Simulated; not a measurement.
# Cd2Mg6, PBEsol: a self-consistent calculation at fixed positions

Program: an electronic-structure code (development build), plane waves with its own PAW datasets. The cell matches entry 4123952 of the Crystallography Open Database, at 1.004 times its volume per atom.

## Input

Lengths are in Å, energies in eV and positions fractional. Keys for the starting density, mixing and convergence are left out.

```yaml
crystal:
  lattice:
    - [6.32114335, 0.0, 0.0]
    - [-3.16057167, 5.47427235, 0.0]
    - [0.0, 0.0, 5.08054512]
  atoms:
    - { symbol: Cd, position: [0.3333, 0.6667, 0.25] }
    - { symbol: Cd, position: [0.6666, 0.3333, 0.75] }
    - { symbol: Mg, position: [0.833, 0.666, 0.25] }
    - { symbol: Mg, position: [0.167, 0.833, 0.75] }
    - { symbol: Mg, position: [0.334, 0.167, 0.25] }
    - { symbol: Mg, position: [0.167, 0.334, 0.75] }
    - { symbol: Mg, position: [0.833, 0.167, 0.25] }
    - { symbol: Mg, position: [0.666, 0.833, 0.75] }
kpoints:
  mp_grid: { grid: [4, 4, 4], shift: [0.0, 0.0, 0.0] }
magnetization:
  spin_polarized: false
scf:
  occupations: { method: fermi_dirac }
  lower_state_search: "off"
hamiltonian:
  pseudopotentials: { kind: paw }
  xc: pbesol
basis:
  ecutwfc: 420
```

## Result

- Free energy: -27841.1327 eV per cell, -3480.1416 eV per atom (its zero depends on the PAW datasets)
- Energy extrapolated to zero smearing: -27841.0926 eV per cell
- Valence electrons: 100
- k-points at the start of the run: 21
- Spin: not polarised

Electrons near each atom are the smooth valence density's integral over a sphere (radii in Å: Cd 1.40, Mg 1.40). The spheres may overlap, only waves up to 11 Å⁻¹ are summed, and the values aren't ionic charges.

| Atom | Electrons |
|---|---|
| Cd 1 | 18.80 |
| Cd 2 | 18.80 |
| Mg 3 | 8.89 |
| Mg 4 | 8.89 |
| Mg 5 | 8.89 |
| Mg 6 | 8.89 |
| Mg 7 | 8.89 |
| Mg 8 | 8.89 |

Long-wave Fourier components of the smooth valence density, as its integral over the cell times exp(-iG·r), in electrons:

| h k l | d, Å | Re | Im |
|---|---|---|---|
| 0 1 0 | 5.474 | -8.91 | 0.00 |
| 1 0 0 | 5.474 | -8.91 | -0.01 |
| 1 -1 0 | 5.474 | -8.91 | -0.01 |
| 0 1 1 | 3.724 | 13.0 | 0.00 |
| 0 1 -1 | 3.724 | -13.0 | 0.00 |
| 1 0 1 | 3.724 | -13.0 | -0.01 |
| 1 0 -1 | 3.724 | 13.0 | 0.01 |
| 1 -1 1 | 3.724 | 13.0 | 0.01 |
| 1 -1 -1 | 3.724 | -13.0 | -0.01 |
| 1 1 0 | 3.161 | 13.4 | 0.01 |
| 1 -2 0 | 3.161 | 13.4 | 0.01 |
| 2 -1 0 | 3.161 | 13.4 | 0.02 |
| 0 2 0 | 2.737 | -32.9 | 0.00 |
| 2 0 0 | 2.737 | -32.9 | -0.01 |

This state isn't known to be the ground state.
